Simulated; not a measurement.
# NdRh2Ge2, PBE: a self-consistent calculation at fixed positions

Program: an electronic-structure code (development build), plane waves with its own PAW datasets. The cell is strained, with displaced atoms. It was generated, and needn't be a real material.

## Input

Lengths are in Å, energies in eV and positions fractional. Keys for the starting density, mixing and convergence are left out.

```yaml
crystal:
  lattice:
    - [-0.008075, 4.157643, 0.026874]
    - [4.217062, -0.008075, -0.018315]
    - [2.127345, 2.041255, -5.235349]
  atoms:
    - { symbol: Nd, position: [0.007388, 0.016372, 0.006193] }
    - { symbol: Rh, position: [0.748347, 0.24762, 0.517004] }
    - { symbol: Rh, position: [0.237418, 0.737886, 0.517556] }
    - { symbol: Ge, position: [0.375985, 0.384566, 0.235771] }
    - { symbol: Ge, position: [0.642158, 0.606893, 0.731764] }
kpoints:
  mp_grid: { grid: [5, 5, 4], shift: [0.0, 0.0, 0.0] }
magnetization:
  spin_polarized: false
scf:
  occupations: { method: fermi_dirac }
  lower_state_search: "off"
hamiltonian:
  pseudopotentials: { kind: paw }
  xc: pbe
basis:
  ecutwfc: 420
```

## Result

- Free energy: -28729.1513 eV per cell, -5745.8303 eV per atom (its zero depends on the PAW datasets)
- Energy extrapolated to zero smearing: -28728.8262 eV per cell
- Valence electrons: 76
- k-points at the start of the run: 51
- Spin: not polarised

Electrons near each atom are the smooth valence density's integral over a sphere (radii in Å: Nd 1.40, Rh 1.40, Ge 1.40). The spheres may overlap, only waves up to 11 Å⁻¹ are summed, and the values aren't ionic charges.

| Atom | Electrons |
|---|---|
| Nd 1 | 11.52 |
| Rh 2 | 16.48 |
| Rh 3 | 16.47 |
| Ge 4 | 13.18 |
| Ge 5 | 13.59 |

Long-wave Fourier components of the smooth valence density, as its integral over the cell times exp(-iG·r), in electrons:

| h k l | d, Å | Re | Im |
|---|---|---|---|
| 0 0 1 | 5.239 | -18.6 | 2.71 |
| 0 1 1 | 3.924 | -4.54 | -3.08 |
| 0 1 0 | 3.900 | -9.09 | -1.40 |
| 1 0 0 | 3.881 | -5.25 | 0.46 |
| 1 0 1 | 3.847 | -8.40 | -1.39 |
| 1 -1 0 | 2.966 | 4.07 | -1.23 |
| 1 1 1 | 2.955 | 4.19 | 0.58 |
| 0 1 2 | 2.701 | 18.8 | 2.31 |
| 1 0 -1 | 2.691 | 18.3 | -2.31 |
| 0 1 -1 | 2.679 | 17.9 | -1.15 |
| 1 0 2 | 2.658 | 18.3 | 1.03 |
| 0 0 2 | 2.620 | 6.17 | -8.14 |
| 1 -1 -1 | 2.598 | 21.2 | 3.03 |
| 1 1 0 | 2.577 | 24.2 | 0.86 |

This state isn't known to be the ground state.
